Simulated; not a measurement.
# Eu2As2Mn2F2, r2SCAN +U: a self-consistent calculation at fixed positions

Program: an electronic-structure code (development build), plane waves with its own PAW datasets. The cell is strained, with displaced atoms. It was generated, and needn't be a real material.

## Input

Lengths are in Å, energies in eV and positions fractional. Keys for the starting density, mixing and convergence are left out.

```yaml
crystal:
  lattice:
    - [4.20943, -0.012307, 0.006931]
    - [-0.012307, 4.307399, -0.107777]
    - [0.015272, -0.237496, 9.476314]
  atoms:
    - { symbol: Eu, position: [0.50529, 0.990337, 0.330694], spin: 7.0 }
    - { symbol: Eu, position: [0.99814, 0.524161, 0.651221], spin: -7.0 }
    - { symbol: As, position: [0.002223, 0.542131, 0.166641], spin: 0.0 }
    - { symbol: As, position: [0.516483, 0.953203, 0.834254], spin: 0.0 }
    - { symbol: Mn, position: [0.994721, 0.005024, 0.998526], spin: 4.5 }
    - { symbol: Mn, position: [0.501632, 0.456993, 0.991853], spin: -4.5 }
    - { symbol: F, position: [0.516293, 0.521075, 0.512123], spin: 0.0 }
    - { symbol: F, position: [0.999494, 0.976754, 0.493487], spin: 0.0 }
kpoints:
  mp_grid: { grid: [4, 4, 2], shift: [0.0, 0.0, 0.0] }
magnetization:
  spin_polarized: true
scf:
  occupations: { method: fermi_dirac, width: 0.061 }
hamiltonian:
  pseudopotentials: { kind: paw }
  xc: r2scan
  hubbard:
    projectors: all-electron-ortho-atomic
    sites:
      - { species: Eu, l: f, u_eff: 2.24 }
      - { species: Mn, l: d, u_eff: 6.9 }
basis:
  ecutwfc: 500
```

## Result

- Free energy: -36725.0035 eV per cell, -4590.6254 eV per atom (its zero depends on the PAW datasets)
- Energy extrapolated to zero smearing: -36725.0034 eV per cell
- Valence electrons: 108
- k-points at the start of the run: 20
- Spin: collinear
- Total spin moment of the cell: about 0.0 μB

Electrons near each atom are the smooth valence density's integral over a sphere (radii in Å: Eu 1.40, As 1.40, Mn 1.40, F 0.96). The spheres may overlap, only waves up to 11 Å⁻¹ are summed, and the values aren't ionic charges. The spin moments are the program's own, from other spheres that don't overlap.

| Atom | Electrons | Spin moment, μB |
|---|---|---|
| Eu 1 | 14.76 | 6.82 |
| Eu 2 | 14.79 | -6.75 |
| As 3 | 14.25 | -0.02 |
| As 4 | 14.30 | 0.02 |
| Mn 5 | 13.98 | 4.51 |
| Mn 6 | 13.96 | -4.53 |
| F 7 | 6.72 | 0.01 |
| F 8 | 6.72 | 0.00 |

Long-wave Fourier components of the smooth valence density, as its integral over the cell times exp(-iG·r), in electrons:

| h k l | d, Å | Re | Im |
|---|---|---|---|
| 0 0 1 | 9.467 | 12.4 | 0.11 |
| 0 0 2 | 4.734 | 14.1 | -0.16 |
| 0 1 0 | 4.303 | 0.44 | 7.60 |
| 1 0 0 | 4.209 | 0.10 | 2.84 |
| 0 1 -1 | 3.994 | 2.52 | -1.93 |
| 1 0 1 | 3.851 | -2.22 | -1.55 |
| 0 1 1 | 3.846 | 0.55 | -4.62 |
| 1 0 -1 | 3.842 | -0.18 | 1.79 |
| 0 1 -2 | 3.267 | -2.58 | -42.5 |
| 0 0 3 | 3.156 | 8.94 | 6.15 |
| 1 0 2 | 3.150 | 0.89 | -35.7 |
| 1 0 -2 | 3.141 | 3.26 | 36.4 |
| 0 1 2 | 3.108 | -0.48 | 30.6 |
| 1 -1 0 | 3.018 | -7.54 | -2.08 |

This state isn't known to be the ground state.
